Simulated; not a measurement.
# Eu4Au2Co6, r2SCAN: a self-consistent calculation at fixed positions

Program: an electronic-structure code (development build), plane waves with its own PAW datasets. The cell is a known structure type with other elements put in, at an estimated volume. It was generated, and needn't be a real material.

## Input

Lengths are in Å, energies in eV and positions fractional. Keys for the starting density, mixing and convergence are left out.

```yaml
crystal:
  lattice:
    - [-4.089486, 7.082817, 0.0]
    - [4.089486, 0.0, 4.292125]
    - [4.089486, 7.082817, 0.0]
  atoms:
    - { symbol: Eu, position: [0.24852, 0.49704, 0.75148] }
    - { symbol: Eu, position: [0.75148, 0.50296, 0.24852] }
    - { symbol: Eu, position: [0.25, 0.5, 0.25] }
    - { symbol: Eu, position: [0.75, 0.5, 0.75] }
    - { symbol: Au, position: [0.66662, 0.0, 0.66662] }
    - { symbol: Au, position: [0.33338, 0.0, 0.33338] }
    - { symbol: Co, position: [0.1647, 0.0, 0.1647] }
    - { symbol: Co, position: [0.8353, 0.0, 0.8353] }
    - { symbol: Co, position: [0.83414, 0.0, 0.33054] }
    - { symbol: Co, position: [0.16586, 0.0, 0.66946] }
    - { symbol: Co, position: [0.66946, 0.0, 0.16586] }
    - { symbol: Co, position: [0.33054, 0.0, 0.83414] }
kpoints:
  mp_grid: { grid: [4, 4, 4], shift: [0.5, 0.5, 0.5] }
magnetization:
  spin_polarized: false
scf:
  occupations: { method: fermi_dirac }
hamiltonian:
  pseudopotentials: { kind: paw }
  xc: r2scan
basis:
  ecutwfc: 500
```

## Result

- Free energy: -92206.0604 eV per cell, -7683.8384 eV per atom (its zero depends on the PAW datasets)
- Energy extrapolated to zero smearing: -92205.7148 eV per cell
- Valence electrons: 208
- k-points at the start of the run: 32 (the crystal's symmetry wasn't imposed)
- Spin: not polarised

Electrons near each atom are the smooth valence density's integral over a sphere (radii in Å: Eu 1.40, Au 1.40, Co 1.39). The spheres may overlap, only waves up to 11 Å⁻¹ are summed, and the values aren't ionic charges.

| Atom | Electrons |
|---|---|
| Eu 1 | 14.65 |
| Eu 2 | 14.65 |
| Eu 3 | 14.64 |
| Eu 4 | 14.64 |
| Au 5 | 18.14 |
| Au 6 | 18.14 |
| Co 7 | 16.72 |
| Co 8 | 16.72 |
| Co 9 | 16.71 |
| Co 10 | 16.71 |
| Co 11 | 16.71 |
| Co 12 | 16.71 |

Long-wave Fourier components of the smooth valence density, as its integral over the cell times exp(-iG·r), in electrons:

| h k l | d, Å | Re | Im |
|---|---|---|---|
| 1 0 1 | 7.083 | 0.17 | 0.00 |
| 0 0 1 | 5.463 | 0.37 | 0.00 |
| 0 1 1 | 5.463 | 0.37 | 0.00 |
| 1 0 0 | 5.463 | 0.37 | 0.00 |
| 1 -1 0 | 5.463 | 0.37 | 0.00 |
| 0 1 0 | 4.292 | 67.8 | 0.00 |
| 1 -1 -1 | 4.090 | 0.23 | 0.00 |
| 2 0 1 | 3.692 | -0.12 | 0.00 |
| 2 -1 1 | 3.692 | -0.12 | 0.00 |
| 1 0 2 | 3.692 | -0.12 | 0.00 |
| 1 1 2 | 3.692 | -0.12 | 0.00 |
| 1 1 1 | 3.671 | 1.40 | 0.00 |
| 1 -1 1 | 3.671 | 1.40 | 0.00 |
| 2 -1 0 | 3.542 | -10.4 | 0.00 |

This state isn't known to be the ground state.
